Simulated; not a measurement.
# Ag5Ba, r2SCAN0: a self-consistent calculation at fixed positions

Program: an electronic-structure code (development build), plane waves with its own PAW datasets. The cell is strained, with displaced atoms. It was generated, and needn't be a real material.

## Input

Lengths are in Å, energies in eV and positions fractional. Keys for the starting density, mixing and convergence are left out.

```yaml
crystal:
  lattice:
    - [5.694395, -0.175127, -0.0353]
    - [-2.998862, 4.982985, -0.013647]
    - [-0.028666, -0.029347, 4.559007]
  atoms:
    - { symbol: Ag, position: [0.495697, 0.980314, 0.457165] }
    - { symbol: Ag, position: [0.492608, 0.471587, 0.528422] }
    - { symbol: Ag, position: [0.007859, 0.540526, 0.523384] }
    - { symbol: Ba, position: [0.019974, 0.011748, 0.021222] }
    - { symbol: Ag, position: [0.331806, 0.688314, 0.971868] }
    - { symbol: Ag, position: [0.698193, 0.346417, 0.006096] }
kpoints:
  mp_grid: { grid: [2, 2, 2], shift: [0, 0, 0] }
magnetization:
  spin_polarized: false
scf:
  occupations: { method: gaussian, width: 0.0178 }
hamiltonian:
  pseudopotentials: { kind: paw }
  xc: r2scan0
basis:
  ecutwfc: 500
```

## Result

The hybrid ran on the mesh above. Its free energy and density were then corrected to a 4×4×4 mesh, by adding the change that an r2SCAN run showed between the two meshes.

- Free energy: -43981.8796 eV per cell, -7330.3133 eV per atom (its zero depends on the PAW datasets)
- Valence electrons: 105
- k-points at the start of the run: 8
- Spin: not polarised

Electrons near each atom are the smooth valence density's integral over a sphere (radii in Å: Ag 1.40, Ba 1.40). The spheres may overlap, only waves up to 11 Å⁻¹ are summed, and the values aren't ionic charges.

| Atom | Electrons |
|---|---|
| Ag 1 | 18.24 |
| Ag 2 | 18.14 |
| Ag 3 | 18.28 |
| Ba 4 | 7.37 |
| Ag 5 | 18.26 |
| Ag 6 | 18.22 |

Long-wave Fourier components of the smooth valence density, as the integral over the cell of the density times exp(-iG·r), in electrons:

| h k l | d, Å | Re | Im |
|---|---|---|---|
| 1 -1 0 | 5.053 | -29.5 | -4.55 |
| 0 1 0 | 4.888 | -24.5 | 4.41 |
| 1 0 0 | 4.788 | -23.0 | -1.52 |
| 0 0 1 | 4.558 | -9.13 | 2.29 |
| 1 -1 -1 | 3.393 | 1.89 | 0.30 |
| 1 -1 1 | 3.377 | -0.62 | 5.01 |
| 0 1 -1 | 3.356 | 6.76 | 7.37 |
| 1 0 -1 | 3.331 | 3.46 | 0.71 |
| 0 1 1 | 3.312 | 2.08 | -10.7 |
| 1 0 1 | 3.273 | 8.57 | 4.00 |
| 1 -2 0 | 2.906 | 14.6 | 15.1 |
| 2 -1 0 | 2.843 | 14.6 | -4.10 |
| 1 1 0 | 2.755 | 14.5 | -0.93 |
| 2 -2 0 | 2.526 | 28.0 | -0.99 |

This state isn't known to be the ground state.
